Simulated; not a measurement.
# Cu8As7Zn8, a composed functional: a self-consistent calculation at fixed positions

Program: an electronic-structure code (development build), plane waves with its own PAW datasets. The cell is a crystal's, with a point defect. It was generated, and needn't be a real material.

## Input

Lengths are in Å, energies in eV and positions fractional. Keys for the starting density, mixing and convergence are left out.

```yaml
crystal:
  lattice:
    - [3.925684, 4.072988, -6.271935]
    - [-0.032421, 8.196262, 0.011344]
    - [4.014908, -0.007278, 6.323969]
  atoms:
    - { symbol: Cu, position: [0.996308, 0.923228, 0.965754] }
    - { symbol: Cu, position: [0.946793, 0.540015, 0.982229] }
    - { symbol: Cu, position: [0.471502, 0.277967, 0.509332] }
    - { symbol: Cu, position: [0.517553, 0.759617, 0.550008] }
    - { symbol: Cu, position: [0.239112, 0.147776, 0.216944] }
    - { symbol: Cu, position: [0.264423, 0.60392, 0.255752] }
    - { symbol: Cu, position: [0.788879, 0.362424, 0.77733] }
    - { symbol: Cu, position: [0.730153, 0.90019, 0.751545] }
    - { symbol: As, position: [0.428588, 0.268766, 0.120064] }
    - { symbol: As, position: [0.44443, 0.757842, 0.110566] }
    - { symbol: As, position: [0.962728, 0.99719, 0.579535] }
    - { symbol: As, position: [0.347246, 0.063039, 0.659317] }
    - { symbol: As, position: [0.288218, 0.612346, 0.632388] }
    - { symbol: As, position: [0.868956, 0.31739, 0.216768] }
    - { symbol: As, position: [0.788484, 0.844581, 0.144051] }
    - { symbol: Zn, position: [0.115747, 0.473945, 0.383484] }
    - { symbol: Zn, position: [0.108737, 0.941182, 0.362289] }
    - { symbol: Zn, position: [0.608077, 0.14378, 0.87715] }
    - { symbol: Zn, position: [0.657922, 0.714542, 0.902993] }
    - { symbol: Zn, position: [0.148206, 0.188277, 0.906372] }
    - { symbol: Zn, position: [0.121453, 0.625805, 0.895953] }
    - { symbol: Zn, position: [0.631936, 0.40245, 0.361439] }
    - { symbol: Zn, position: [0.611054, 0.935823, 0.364957] }
kpoints:
  mp_grid: { grid: [3, 3, 3], shift: [0.0, 0.0, 0.0] }
magnetization:
  spin_polarized: false
scf:
  occupations: { method: fermi_dirac }
  lower_state_search: "off"
hamiltonian:
  pseudopotentials: { kind: paw }
  xc: { exchange: r2scan, correlation: pbe }
basis:
  ecutwfc: 500
```

## Result

- Free energy: -113684.8400 eV per cell, -4942.8191 eV per atom (its zero depends on the PAW datasets)
- Energy extrapolated to zero smearing: -113684.7253 eV per cell
- Valence electrons: 353
- k-points at the start of the run: 14
- Spin: not polarised

Electrons near each atom are the smooth valence density's integral over a sphere (radii in Å: Cu 1.40, As 1.40, Zn 1.40). The spheres may overlap, only waves up to 11 Å⁻¹ are summed, and the values aren't ionic charges.

| Atom | Electrons |
|---|---|
| Cu 1 | 18.46 |
| Cu 2 | 18.96 |
| Cu 3 | 18.45 |
| Cu 4 | 18.44 |
| Cu 5 | 18.57 |
| Cu 6 | 18.56 |
| Cu 7 | 18.21 |
| Cu 8 | 18.85 |
| As 9 | 14.07 |
| As 10 | 13.82 |
| As 11 | 13.87 |
| As 12 | 14.00 |
| As 13 | 13.89 |
| As 14 | 13.92 |
| As 15 | 14.17 |
| Zn 16 | 11.20 |
| Zn 17 | 11.29 |
| Zn 18 | 11.44 |
| Zn 19 | 11.99 |
| Zn 20 | 11.34 |
| Zn 21 | 11.39 |
| Zn 22 | 11.27 |
| Zn 23 | 11.25 |

Long-wave Fourier components of the smooth valence density, as the integral over the cell of the density times exp(-iG·r), in electrons:

| h k l | d, Å | Re | Im |
|---|---|---|---|
| 0 1 0 | 7.016 | 14.2 | 9.16 |
| 1 1 0 | 6.964 | -12.1 | 17.0 |
| 0 0 1 | 6.763 | 15.0 | -7.13 |
| 1 0 0 | 6.692 | -8.41 | -3.38 |
| 1 0 -1 | 6.300 | 88.1 | 18.1 |
| 1 1 -1 | 5.522 | -26.3 | 1.57 |
| 0 1 1 | 5.516 | -18.3 | 26.3 |
| 0 1 -1 | 4.407 | 4.90 | -7.20 |
| 1 1 1 | 4.378 | -28.2 | -3.69 |
| 1 -1 -1 | 4.144 | -0.57 | -7.02 |
| 2 1 -1 | 4.126 | -17.3 | -14.4 |
| 1 2 0 | 4.098 | -20.3 | 3.14 |
| 1 0 1 | 3.978 | 8.00 | 21.4 |
| 1 -1 0 | 3.932 | 5.97 | 8.37 |

This state isn't known to be the ground state.
